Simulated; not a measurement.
# Hg3Sr3O6, a composed functional: a self-consistent calculation at fixed positions

Program: an electronic-structure code (development build), plane waves with its own PAW datasets. The cell is a slab in vacuum. It was generated, and needn't be a real material.

## Input

Lengths are in Å, energies in eV and positions fractional. Keys for the starting density, mixing and convergence are left out.

```yaml
crystal:
  lattice:
    - [3.70263, 0.0, 0.0]
    - [1.790362, 3.225999, 0.0]
    - [0.0, 0.0, 33.26144311]
  atoms:
    - { symbol: Hg, position: [0.380358, 0.866002, 0.43633456] }
    - { symbol: Hg, position: [0.634016, 0.359941, 0.25555115] }
    - { symbol: Hg, position: [0.018456, 0.393355, 0.61828229] }
    - { symbol: Sr, position: [0.383401, 0.719953, 0.71070155] }
    - { symbol: Sr, position: [0.635719, 0.193733, 0.52674585] }
    - { symbol: Sr, position: [4.0e-05, 0.562273, 0.34546227] }
    - { symbol: O, position: [0.007731, 0.36873, 0.67332187] }
    - { symbol: O, position: [0.370701, 0.840497, 0.49232072] }
    - { symbol: O, position: [0.632348, 0.328468, 0.31040305] }
    - { symbol: O, position: [0.007322, 0.430214, 0.5626232] }
    - { symbol: O, position: [0.643763, 0.063551, 0.74444885] }
    - { symbol: O, position: [0.386854, 0.899814, 0.3795412] }
kpoints:
  mp_grid: { grid: [6, 6, 1], shift: [0.0, 0.0, 0.0] }
magnetization:
  spin_polarized: false
scf:
  occupations: { method: cold, width: 0.099 }
  lower_state_search: "off"
hamiltonian:
  pseudopotentials: { kind: paw }
  xc:
    exchange: { pbe: { weight: 1.0, kappa: 1.24, mu: 0.2174 } }
    correlation: pbe
efield:
  axis: 3
  dipole_correction: true
basis:
  ecutwfc: 420
```

## Result

- Free energy: -55513.9829 eV per cell, -4626.1652 eV per atom (its zero depends on the PAW datasets)
- Energy extrapolated to zero smearing: -55513.9804 eV per cell
- Valence electrons: 126
- k-points at the start of the run: 20
- Spin: not polarised

Electrons near each atom are the smooth valence density's integral over a sphere (radii in Å: Hg 1.40, Sr 1.40, O 0.95). The spheres may overlap, only waves up to 11 Å⁻¹ are summed, and the values aren't ionic charges.

| Atom | Electrons |
|---|---|
| Hg 1 | 19.14 |
| Hg 2 | 18.84 |
| Hg 3 | 19.27 |
| Sr 4 | 8.25 |
| Sr 5 | 8.28 |
| Sr 6 | 8.29 |
| O 7 | 5.76 |
| O 8 | 5.77 |
| O 9 | 5.79 |
| O 10 | 5.78 |
| O 11 | 5.45 |
| O 12 | 5.75 |

Long-wave Fourier components of the smooth valence density, as its integral over the cell times exp(-iG·r), in electrons:

| h k l | d, Å | Re | Im |
|---|---|---|---|
| 0 0 1 | 33.261 | -72.5 | -7.45 |
| 0 0 2 | 16.631 | -10.4 | -1.74 |
| 0 0 3 | 11.087 | 21.5 | 7.85 |
| 0 0 4 | 8.315 | 8.77 | 5.10 |
| 0 0 5 | 6.652 | -4.08 | -15.9 |
| 0 0 6 | 5.544 | -19.2 | 7.87 |
| 0 0 7 | 4.752 | 9.03 | 0.31 |
| 0 0 8 | 4.158 | 13.9 | 4.30 |
| 0 0 9 | 3.696 | -4.90 | -2.09 |
| 0 0 10 | 3.326 | -16.3 | -17.4 |
| 1 0 0 | 3.237 | -10.9 | -0.05 |
| 0 1 0 | 3.226 | -12.9 | -11.1 |
| 1 0 1 | 3.222 | 9.07 | 32.2 |
| 1 0 -1 | 3.222 | -6.08 | -10.9 |

This state isn't known to be the ground state.
